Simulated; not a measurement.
# Ti2Sb2, PBE +U with spin-orbit coupling: a self-consistent calculation at fixed positions

Program: an electronic-structure code (development build), plane waves with its own PAW datasets. The cell matches entry 1538725 of the Crystallography Open Database, at 1.041 times its volume per atom.

## Input

Lengths are in Å, energies in eV and positions fractional. Keys for the starting density, mixing and convergence are left out.

```yaml
crystal:
  lattice:
    - [2.08521, 3.611685, 0.0]
    - [-2.08521, 3.611685, 0.0]
    - [0.0, 0.0, 6.348362]
  atoms:
    - { symbol: Ti, position: [0.3333, 0.3334, 0.25], spin: 1, spin_axis: [0.5, 0.86603, 0.0] }
    - { symbol: Ti, position: [0.6666, 0.6667, 0.75], spin: 1, spin_axis: [0.5, 0.86603, 0.0] }
    - { symbol: Sb, position: [0.0, 0.0, 0.0] }
    - { symbol: Sb, position: [0.0, 0.0, 0.5] }
kpoints:
  mp_grid: { grid: [5, 5, 3], shift: [0.0, 0.0, 0.0] }
magnetization:
  noncollinear: true
  spin_orbit: true
scf:
  occupations: { method: fermi_dirac, width: 0.0325 }
hamiltonian:
  pseudopotentials: { kind: paw_fr }
  xc: pbe
  hubbard:
    projectors: all-electron-ortho-atomic
    sites: [{ species: Ti, l: d, u: 5.21, j: 0.74 }]
basis:
  ecutwfc: 420
```

## Result

- Free energy: -17968.3003 eV per cell, -4492.0751 eV per atom (its zero depends on the PAW datasets)
- Energy extrapolated to zero smearing: -17968.2970 eV per cell
- Valence electrons: 54
- k-points at the start of the run: 39
- Spin: spinor wavefunctions
- Total spin moment of the cell: about (0.0, 0.0, 0.0) μB

Electrons near each atom are the smooth valence density's integral over a sphere (radii in Å: Ti 1.40, Sb 1.40). The spheres may overlap, only waves up to 11 Å⁻¹ are summed, and the values aren't ionic charges. The spin moments are the program's own, under a smooth weight round each atom that overlaps its neighbours', so an atom can show some of a neighbour's spin and they needn't add up to the total.

| Atom | Electrons | Spin moment (x, y, z), μB |
|---|---|---|
| Ti 1 | 10.69 | 0.42, 1.19, 0.00 |
| Ti 2 | 10.69 | -0.42, -1.19, 0.00 |
| Sb 3 | 13.36 | 0.00, 0.00, 0.00 |
| Sb 4 | 13.36 | 0.00, 0.00, 0.00 |

Eigenvalues of the Hubbard occupation matrices (spin and orbital together):

- Ti 1 3d: 0.03 0.05 0.08 0.08 0.13 0.13 0.16 0.16 0.95 0.95
- Ti 2 3d: 0.03 0.05 0.08 0.08 0.13 0.13 0.16 0.16 0.95 0.96

Long-wave Fourier components of the smooth valence density, as its integral over the cell times exp(-iG·r), in electrons:

| h k l | d, Å | Re | Im |
|---|---|---|---|
| 0 1 0 | 3.612 | 12.1 | 0.02 |
| 1 0 0 | 3.612 | 12.1 | -0.01 |
| 1 1 0 | 3.612 | 12.1 | 0.01 |
| 0 0 2 | 3.174 | 3.74 | 0.00 |
| 0 1 1 | 3.139 | -13.0 | 0.05 |
| 0 1 -1 | 3.139 | 13.0 | -0.05 |
| 1 0 1 | 3.139 | -13.0 | -0.02 |
| 1 0 -1 | 3.139 | 13.0 | 0.02 |
| 1 1 1 | 3.139 | 13.0 | -0.02 |
| 1 1 -1 | 3.139 | -13.0 | 0.02 |
| 0 1 2 | 2.384 | 20.2 | -0.02 |
| 0 1 -2 | 2.384 | 20.2 | -0.02 |
| 1 0 2 | 2.384 | 20.2 | 0.01 |
| 1 0 -2 | 2.384 | 20.2 | 0.01 |

This state isn't known to be the ground state.
